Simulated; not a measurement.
# CaPd, PBEsol with spin-orbit coupling: a self-consistent calculation at fixed positions

Program: an electronic-structure code (development build), plane waves with its own PAW datasets. The cell is a known structure type with other elements put in, at an estimated volume. It was generated, and needn't be a real material.

## Input

Lengths are in Å, energies in eV and positions fractional. Keys for the starting density, mixing and convergence are left out.

```yaml
crystal:
  lattice:
    - [0.0, 2.63061192, 2.63061192]
    - [2.63061192, 0.0, 2.63061192]
    - [2.63061192, 2.63061192, 0.0]
  atoms:
    - { symbol: Ca, position: [0.0, 0.0, 0.0] }
    - { symbol: Pd, position: [0.5, 0.5, 0.5], spin: 1, spin_axis: [0.70711, 0.70711, 0.0] }
kpoints:
  mp_grid: { grid: [6, 6, 6], shift: [0.0, 0.0, 0.0] }
magnetization:
  noncollinear: true
  spin_orbit: true
scf:
  occupations: { method: fermi_dirac }
hamiltonian:
  pseudopotentials: { kind: paw_fr }
  xc: pbesol
basis:
  ecutwfc: 420
```

## Result

- Free energy: -8702.5291 eV per cell, -4351.2645 eV per atom (its zero depends on the PAW datasets)
- Energy extrapolated to zero smearing: -8702.5267 eV per cell
- Valence electrons: 28
- k-points at the start of the run: 46
- Spin: spinor wavefunctions, with every site's spin moment under 0.01 μB

Electrons near each atom are the smooth valence density's integral over a sphere (radii in Å: Ca 1.40, Pd 1.40). The spheres may overlap, only waves up to 11 Å⁻¹ are summed, and the values aren't ionic charges.

| Atom | Electrons |
|---|---|
| Ca 1 | 8.95 |
| Pd 2 | 17.47 |

Long-wave Fourier components of the smooth valence density, as the integral over the cell of the density times exp(-iG·r), in electrons:

| h k l | d, Å | Re | Im |
|---|---|---|---|
| 0 0 1 | 3.038 | -6.09 | 0.00 |
| 0 1 0 | 3.038 | -6.09 | 0.00 |
| 1 0 0 | 3.038 | -6.09 | 0.00 |
| 1 1 1 | 3.038 | -6.09 | 0.00 |
| 0 1 1 | 2.631 | 15.4 | 0.00 |
| 1 0 1 | 2.631 | 15.4 | 0.00 |
| 1 1 0 | 2.631 | 15.4 | 0.00 |
| 1 2 1 | 1.860 | 9.77 | 0.00 |
| 2 1 1 | 1.860 | 9.77 | 0.00 |
| 0 1 -1 | 1.860 | 9.77 | 0.00 |
| 1 0 -1 | 1.860 | 9.77 | 0.00 |
| 1 1 2 | 1.860 | 9.77 | 0.00 |
| 1 -1 0 | 1.860 | 9.77 | 0.00 |
| 0 1 2 | 1.586 | -2.50 | 0.00 |

This state isn't known to be the ground state.
